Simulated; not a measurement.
# SnHgK2Se4, a composed functional: a self-consistent calculation at fixed positions

Program: an electronic-structure code (development build), plane waves with its own PAW datasets. The cell is strained, with displaced atoms. It was generated, and needn't be a real material.

## Input

Lengths are in Å, energies in eV and positions fractional. Keys for the starting density, mixing and convergence are left out.

```yaml
crystal:
  lattice:
    - [-3.994023, 4.013856, 3.463203]
    - [3.979504, -4.000412, 3.430741]
    - [3.984123, 3.990512, -3.447597]
  atoms:
    - { symbol: Sn, position: [0.521668, 0.551985, 0.025427] }
    - { symbol: Hg, position: [0.945905, 0.977205, 0.973366] }
    - { symbol: K, position: [0.433457, 0.948732, 0.494243] }
    - { symbol: K, position: [0.990488, 0.51352, 0.503143] }
    - { symbol: Se, position: [0.574009, 0.555458, 0.629496] }
    - { symbol: Se, position: [0.389415, 0.064256, 0.969216] }
    - { symbol: Se, position: [0.939413, 0.895753, 0.322314] }
    - { symbol: Se, position: [0.091896, 0.484982, 0.013058] }
kpoints:
  mp_grid: { grid: [4, 4, 3], shift: [0.5, 0.0, 0.5] }
magnetization:
  spin_polarized: false
scf:
  occupations: { method: gaussian, width: 0.0131 }
  lower_state_search: "off"
hamiltonian:
  pseudopotentials: { kind: paw }
  xc: { exchange: { slater: 0.16, b88: 0.84 }, correlation: lyp }
basis:
  ecutwfc: 420
```

## Result

- Free energy: -44681.3432 eV per cell, -5585.1679 eV per atom (its zero depends on the PAW datasets)
- Energy extrapolated to zero smearing: -44681.3432 eV per cell
- Valence electrons: 116
- k-points at the start of the run: 24
- Spin: not polarised

Electrons near each atom are the smooth valence density's integral over a sphere (radii in Å: Sn 1.40, Hg 1.40, K 1.40, Se 1.40). The spheres may overlap, only waves up to 11 Å⁻¹ are summed, and the values aren't ionic charges.

| Atom | Electrons |
|---|---|
| Sn 1 | 12.27 |
| Hg 2 | 18.67 |
| K 3 | 7.88 |
| K 4 | 7.87 |
| Se 5 | 15.05 |
| Se 6 | 14.96 |
| Se 7 | 15.22 |
| Se 8 | 14.94 |

Long-wave Fourier components of the smooth valence density, as its integral over the cell times exp(-iG·r), in electrons:

| h k l | d, Å | Re | Im |
|---|---|---|---|
| 1 -1 0 | 5.652 | 23.9 | -5.53 |
| 0 0 1 | 5.638 | 25.9 | 0.10 |
| 1 0 0 | 5.234 | 6.78 | -0.51 |
| 1 0 -1 | 5.223 | 7.70 | 5.46 |
| 0 1 -1 | 5.213 | 3.85 | 1.09 |
| 0 1 0 | 5.201 | 2.59 | 15.3 |
| 1 -1 1 | 4.002 | 7.46 | 4.45 |
| 1 -1 -1 | 3.982 | 6.18 | 6.54 |
| 1 1 -1 | 3.447 | -14.9 | 9.70 |
| 2 -1 0 | 3.184 | -2.02 | 37.1 |
| 2 -1 -1 | 3.176 | 4.51 | 35.6 |
| 1 0 1 | 3.174 | 6.96 | -26.9 |
| 1 -2 1 | 3.170 | 12.0 | -30.2 |
| 0 1 -2 | 3.170 | -2.12 | -33.9 |

This state isn't known to be the ground state.
